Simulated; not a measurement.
# Co4Sn2Sc2, a composed functional: a self-consistent calculation at fixed positions

Program: an electronic-structure code (development build), plane waves with its own PAW datasets. The cell is a crystal's, with a point defect. It was generated, and needn't be a real material.

## Input

Lengths are in Å, energies in eV and positions fractional. Keys for the starting density, mixing and convergence are left out.

```yaml
crystal:
  lattice:
    - [-2.906263, 6.159011, 2.878929]
    - [3.140873, -0.002906, 3.11935]
    - [3.069742, 3.127133, 0.068225]
  atoms:
    - { symbol: Co, position: [0.108398, 0.350432, 0.275539] }
    - { symbol: Co, position: [0.641277, 0.921593, 0.2254] }
    - { symbol: Sn, position: [0.340497, 0.147438, 0.676703] }
    - { symbol: Co, position: [0.876303, 0.610157, 0.746065] }
    - { symbol: Sc, position: [0.267834, 0.739334, 0.480476] }
    - { symbol: Sc, position: [0.762302, 0.243678, 0.524213] }
    - { symbol: Sn, position: [0.008091, 0.983978, 0.023629] }
    - { symbol: Co, position: [0.508611, 0.398999, 0.045815] }
kpoints:
  mp_grid: { grid: [3, 5, 5], shift: [0.0, 0.5, 0.0] }
magnetization:
  spin_polarized: false
scf:
  occupations: { method: gaussian, width: 0.0115 }
  lower_state_search: "off"
hamiltonian:
  pseudopotentials: { kind: paw }
  xc: { exchange: pbe, correlation: pbe }
basis:
  ecutwfc: 420
```

## Result

- Free energy: -36820.8875 eV per cell, -4602.6109 eV per atom (its zero depends on the PAW datasets)
- Energy extrapolated to zero smearing: -36820.8873 eV per cell
- Valence electrons: 118
- k-points at the start of the run: 38
- Spin: not polarised

Electrons near each atom are the smooth valence density's integral over a sphere (radii in Å: Co 1.39, Sn 1.40, Sc 1.40). The spheres may overlap, only waves up to 11 Å⁻¹ are summed, and the values aren't ionic charges.

| Atom | Electrons |
|---|---|
| Co 1 | 16.96 |
| Co 2 | 16.88 |
| Sn 3 | 13.04 |
| Co 4 | 16.80 |
| Sc 5 | 10.15 |
| Sc 6 | 9.97 |
| Sn 7 | 12.90 |
| Co 8 | 16.97 |

Long-wave Fourier components of the smooth valence density, as the integral over the cell of the density times exp(-iG·r), in electrons:

| h k l | d, Å | Re | Im |
|---|---|---|---|
| 1 0 0 | 6.838 | 3.12 | 3.38 |
| 0 1 1 | 3.748 | -6.92 | -8.67 |
| 1 0 1 | 3.739 | -7.05 | 12.7 |
| 0 1 0 | 3.730 | -2.73 | -10.8 |
| 1 -1 0 | 3.606 | 5.31 | -3.22 |
| 1 1 1 | 3.602 | 16.2 | 9.17 |
| 0 0 1 | 3.493 | 3.32 | -10.1 |
| 2 0 0 | 3.419 | 4.96 | -4.33 |
| 2 0 1 | 3.103 | -11.0 | -16.4 |
| 1 -1 -1 | 3.042 | -13.6 | -6.09 |
| 1 1 0 | 3.020 | -13.2 | 6.80 |
| 2 -1 0 | 2.832 | -0.46 | -1.61 |
| 2 1 1 | 2.820 | -8.17 | -6.30 |
| 1 0 -1 | 2.720 | -2.49 | -0.20 |

This state isn't known to be the ground state. Spin polarisation was switched off, and a magnetic state may lie much lower.
